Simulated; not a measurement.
# Ce2Si2Os2, PBE: a self-consistent calculation at fixed positions

Program: an electronic-structure code (development build), plane waves with its own PAW datasets. The cell is strained, with displaced atoms. It was generated, and needn't be a real material.

## Input

Lengths are in Å, energies in eV and positions fractional. Keys for the starting density, mixing and convergence are left out.

```yaml
crystal:
  lattice:
    - [4.214418, 0.002642, 0.00601]
    - [0.002642, 4.215536, -0.002894]
    - [0.010033, -0.004831, 7.030001]
  atoms:
    - { symbol: Ce, position: [0.243978, 0.227456, 0.68109] }
    - { symbol: Ce, position: [0.739839, 0.751616, 0.324308] }
    - { symbol: Si, position: [0.252985, 0.247321, 0.181855] }
    - { symbol: Si, position: [0.748784, 0.743996, 0.82559] }
    - { symbol: Os, position: [0.749282, 0.273144, 0.995972] }
    - { symbol: Os, position: [0.236026, 0.759881, 0.002779] }
kpoints:
  mp_grid: { grid: [4, 4, 3], shift: [0.5, 0.5, 0.0] }
magnetization:
  spin_polarized: false
scf:
  occupations: { method: fermi_dirac }
  lower_state_search: "off"
hamiltonian:
  pseudopotentials: { kind: paw }
  xc: pbe
basis:
  ecutwfc: 420
```

## Result

- Free energy: -37195.5740 eV per cell, -6199.2623 eV per atom (its zero depends on the PAW datasets)
- Energy extrapolated to zero smearing: -37195.3843 eV per cell
- Valence electrons: 64
- k-points at the start of the run: 24
- Spin: not polarised

Electrons near each atom are the smooth valence density's integral over a sphere (radii in Å: Ce 1.40, Si 1.40, Os 1.40). The spheres may overlap, only waves up to 11 Å⁻¹ are summed, and the values aren't ionic charges.

| Atom | Electrons |
|---|---|
| Ce 1 | 9.38 |
| Ce 2 | 9.36 |
| Si 3 | 3.81 |
| Si 4 | 3.94 |
| Os 5 | 15.10 |
| Os 6 | 15.09 |

Long-wave Fourier components of the smooth valence density, as its integral over the cell times exp(-iG·r), in electrons:

| h k l | d, Å | Re | Im |
|---|---|---|---|
| 0 0 1 | 7.030 | 23.0 | 0.20 |
| 0 1 0 | 4.215 | 0.05 | 0.17 |
| 1 0 0 | 4.214 | 0.75 | 0.04 |
| 1 0 1 | 3.619 | 8.28 | 0.49 |
| 0 1 -1 | 3.618 | -9.50 | -0.63 |
| 0 1 1 | 3.613 | 6.90 | 0.55 |
| 1 0 -1 | 3.610 | -6.34 | -0.62 |
| 0 0 2 | 3.515 | 11.5 | 0.52 |
| 1 1 0 | 2.982 | 6.94 | -2.16 |
| 1 -1 0 | 2.979 | -6.79 | -2.97 |
| 1 1 1 | 2.747 | 19.6 | -0.55 |
| 1 -1 1 | 2.745 | -18.3 | -2.53 |
| 1 1 -1 | 2.744 | 18.5 | -0.70 |
| 1 -1 -1 | 2.740 | -19.5 | -2.47 |

This state isn't known to be the ground state.
